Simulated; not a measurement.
# Cu2C2O6, PBE: a self-consistent calculation at fixed positions

Program: an electronic-structure code (development build), plane waves with its own PAW datasets. The cell is strained, with displaced atoms. It was generated, and needn't be a real material.

## Input

Lengths are in Å, energies in eV and positions fractional. Keys for the starting density, mixing and convergence are left out.

```yaml
crystal:
  lattice:
    - [4.679733, 0.050264, 0.04538]
    - [-2.296337, 4.00919, -0.048244]
    - [0.019805, -2.721291, 4.984807]
  atoms:
    - { symbol: Cu, position: [0.995358, 0.999284, 0.996819] }
    - { symbol: Cu, position: [0.504896, 0.998687, 0.503097] }
    - { symbol: C, position: [0.243414, 0.498988, 0.746718] }
    - { symbol: C, position: [0.746994, 0.503031, 0.248713] }
    - { symbol: O, position: [0.520391, 0.497785, 0.740293] }
    - { symbol: O, position: [0.25342, 0.767871, 0.74782] }
    - { symbol: O, position: [0.983962, 0.232544, 0.752193] }
    - { symbol: O, position: [0.478167, 0.492908, 0.249821] }
    - { symbol: O, position: [0.753421, 0.23441, 0.253957] }
    - { symbol: O, position: [0.028179, 0.775598, 0.247071] }
kpoints:
  mp_grid: { grid: [5, 5, 4], shift: [0.5, 0.0, 0.0] }
magnetization:
  spin_polarized: false
scf:
  occupations: { method: cold, width: 0.1391 }
  lower_state_search: "off"
hamiltonian:
  pseudopotentials: { kind: paw }
  xc: pbe
basis:
  ecutwfc: 420
```

## Result

- Free energy: -17151.2438 eV per cell, -1715.1244 eV per atom (its zero depends on the PAW datasets)
- Energy extrapolated to zero smearing: -17151.2461 eV per cell
- Valence electrons: 82
- k-points at the start of the run: 51
- Spin: not polarised

Electrons near each atom are the smooth valence density's integral over a sphere (radii in Å: Cu 1.40, C 1.06, O 0.95). The spheres may overlap, only waves up to 11 Å⁻¹ are summed, and the values aren't ionic charges.

| Atom | Electrons |
|---|---|
| Cu 1 | 18.49 |
| Cu 2 | 18.50 |
| C 3 | 6.35 |
| C 4 | 6.15 |
| O 5 | 5.93 |
| O 6 | 6.06 |
| O 7 | 6.01 |
| O 8 | 6.02 |
| O 9 | 5.97 |
| O 10 | 5.91 |

Long-wave Fourier components of the smooth valence density, as its integral over the cell times exp(-iG·r), in electrons:

| h k l | d, Å | Re | Im |
|---|---|---|---|
| 0 0 1 | 4.967 | -0.40 | 0.65 |
| 1 0 0 | 3.951 | 0.05 | 0.53 |
| 0 1 -1 | 3.906 | 0.46 | -0.40 |
| 1 -1 0 | 3.849 | -0.03 | 0.90 |
| 1 0 -1 | 3.566 | 19.5 | -0.04 |
| 1 -1 1 | 3.566 | 18.5 | -0.35 |
| 0 1 0 | 3.528 | 18.8 | -0.10 |
| 1 0 1 | 2.767 | 38.0 | -0.06 |
| 0 1 -2 | 2.755 | 37.1 | -0.19 |
| 1 -1 -1 | 2.698 | 37.4 | -0.16 |
| 0 0 2 | 2.483 | 0.02 | -0.51 |
| 1 -1 2 | 2.419 | -0.20 | 1.37 |
| 1 0 -2 | 2.396 | 0.27 | -0.34 |
| 0 1 1 | 2.382 | 0.10 | 0.40 |

This state isn't known to be the ground state.
